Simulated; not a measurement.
# Cd4Ca2Sb4, PBE: a self-consistent calculation at fixed positions

Program: an electronic-structure code (development build), plane waves with its own PAW datasets. The cell is a crystal's, with a point defect. It was generated, and needn't be a real material.

## Input

Lengths are in Å, energies in eV and positions fractional. Keys for the starting density, mixing and convergence are left out.

```yaml
crystal:
  lattice:
    - [7.271402, 3.935352, 0.161956]
    - [-2.380486, 3.860329, -0.00415]
    - [0.135718, 0.070526, 7.707024]
  atoms:
    - { symbol: Cd, position: [0.187867, 0.467274, 0.653068] }
    - { symbol: Cd, position: [0.646475, 0.982771, 0.655288] }
    - { symbol: Cd, position: [0.349448, 0.06056, 0.385616] }
    - { symbol: Cd, position: [0.858124, 0.435734, 0.392203] }
    - { symbol: Ca, position: [0.194819, 0.44208, 0.232426] }
    - { symbol: Sb, position: [0.662666, 0.028365, 0.248577] }
    - { symbol: Sb, position: [0.347387, 0.09136, 0.765997] }
    - { symbol: Sb, position: [0.852558, 0.49035, 0.758201] }
    - { symbol: Sb, position: [0.95035, 0.986803, 0.9966] }
    - { symbol: Ca, position: [0.504268, 0.480903, 0.997747] }
kpoints:
  mp_grid: { grid: [2, 4, 3], shift: [0.5, 0.5, 0.0] }
magnetization:
  spin_polarized: false
scf:
  occupations: { method: fermi_dirac }
  lower_state_search: "off"
hamiltonian:
  pseudopotentials: { kind: paw }
  xc: pbe
basis:
  ecutwfc: 420
```

## Result

- Free energy: -62587.3622 eV per cell, -6258.7362 eV per atom (its zero depends on the PAW datasets)
- Energy extrapolated to zero smearing: -62587.2560 eV per cell
- Valence electrons: 160
- k-points at the start of the run: 12
- Spin: not polarised

Electrons near each atom are the smooth valence density's integral over a sphere (radii in Å: Cd 1.40, Ca 1.40, Sb 1.40). The spheres may overlap, only waves up to 11 Å⁻¹ are summed, and the values aren't ionic charges.

| Atom | Electrons |
|---|---|
| Cd 1 | 18.89 |
| Cd 2 | 18.78 |
| Cd 3 | 18.89 |
| Cd 4 | 18.78 |
| Ca 5 | 8.55 |
| Sb 6 | 13.17 |
| Sb 7 | 13.37 |
| Sb 8 | 13.14 |
| Sb 9 | 12.99 |
| Ca 10 | 8.48 |

Long-wave Fourier components of the smooth valence density, as its integral over the cell times exp(-iG·r), in electrons:

| h k l | d, Å | Re | Im |
|---|---|---|---|
| 1 0 0 | 8.250 | -3.05 | 4.48 |
| 0 0 1 | 7.703 | -24.1 | 11.9 |
| 1 0 1 | 5.744 | 9.45 | 5.28 |
| 1 0 -1 | 5.523 | 0.76 | 3.55 |
| 0 1 0 | 4.528 | 7.50 | -25.8 |
| 2 0 0 | 4.125 | -25.3 | 16.9 |
| 1 -1 0 | 4.067 | -26.1 | 3.37 |
| 0 1 -1 | 3.904 | 8.41 | 15.2 |
| 0 1 1 | 3.903 | -0.11 | 2.95 |
| 1 1 0 | 3.878 | -44.3 | 7.64 |
| 0 0 2 | 3.851 | -26.7 | 3.88 |
| 2 0 1 | 3.697 | 34.8 | -4.97 |
| 1 -1 1 | 3.626 | 29.8 | 3.38 |
| 2 0 -1 | 3.578 | 21.3 | 1.99 |

This state isn't known to be the ground state.
